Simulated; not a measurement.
# Ge2HoRh2, PBE: a self-consistent calculation at fixed positions

Program: an electronic-structure code (development build), plane waves with its own PAW datasets. The cell is a known structure type with other elements put in, then strained and with its atoms displaced. It was generated, and needn't be a real material.

## Input

Lengths are in Å, energies in eV and positions fractional. Keys for the starting density, mixing and convergence are left out.

```yaml
crystal:
  lattice:
    - [0.001965, 4.140427, -0.005004]
    - [4.164611, 0.001965, 0.046589]
    - [2.027987, 2.077136, -4.902348]
  atoms:
    - { symbol: Ge, position: [0.367983, 0.384631, 0.246169] }
    - { symbol: Ge, position: [0.629252, 0.623526, 0.757843] }
    - { symbol: Ho, position: [0.006008, 0.000409, 0.993763] }
    - { symbol: Rh, position: [0.75835, 0.244763, 0.494282] }
    - { symbol: Rh, position: [0.265717, 0.745463, 0.493551] }
kpoints:
  mp_grid: { grid: [5, 5, 4], shift: [0.5, 0.0, 0.5] }
magnetization:
  spin_polarized: false
scf:
  occupations: { method: fermi_dirac }
  lower_state_search: "off"
hamiltonian:
  pseudopotentials: { kind: paw }
  xc: pbe
basis:
  ecutwfc: 420
```

## Result

- Free energy: -32716.7690 eV per cell, -6543.3538 eV per atom (its zero depends on the PAW datasets)
- Energy extrapolated to zero smearing: -32716.4069 eV per cell
- Valence electrons: 83
- k-points at the start of the run: 50
- Spin: not polarised

Electrons near each atom are the smooth valence density's integral over a sphere (radii in Å: Ge 1.40, Ho 1.40, Rh 1.40). The spheres may overlap, only waves up to 11 Å⁻¹ are summed, and the values aren't ionic charges.

| Atom | Electrons |
|---|---|
| Ge 1 | 13.58 |
| Ge 2 | 13.47 |
| Ho 3 | 18.99 |
| Rh 4 | 16.55 |
| Rh 5 | 16.55 |

Long-wave Fourier components of the smooth valence density, as its integral over the cell times exp(-iG·r), in electrons:

| h k l | d, Å | Re | Im |
|---|---|---|---|
| 0 0 1 | 4.922 | -10.1 | -0.42 |
| 0 1 0 | 3.866 | -0.25 | 0.38 |
| 1 0 1 | 3.820 | -0.33 | 0.07 |
| 1 0 0 | 3.813 | 0.17 | -0.67 |
| 0 1 1 | 3.804 | 0.19 | 1.16 |
| 1 1 1 | 2.937 | 11.4 | -0.44 |
| 1 -1 0 | 2.934 | 11.5 | 2.44 |
| 0 1 -1 | 2.606 | 23.7 | -0.66 |
| 1 0 2 | 2.575 | 22.7 | 0.31 |
| 1 0 -1 | 2.569 | 24.9 | -0.72 |
| 0 1 2 | 2.550 | 23.8 | 0.30 |
| 1 -1 1 | 2.540 | 32.0 | -1.17 |
| 1 1 0 | 2.538 | 30.1 | -1.30 |
| 1 1 2 | 2.507 | 31.0 | 0.97 |

This state isn't known to be the ground state.
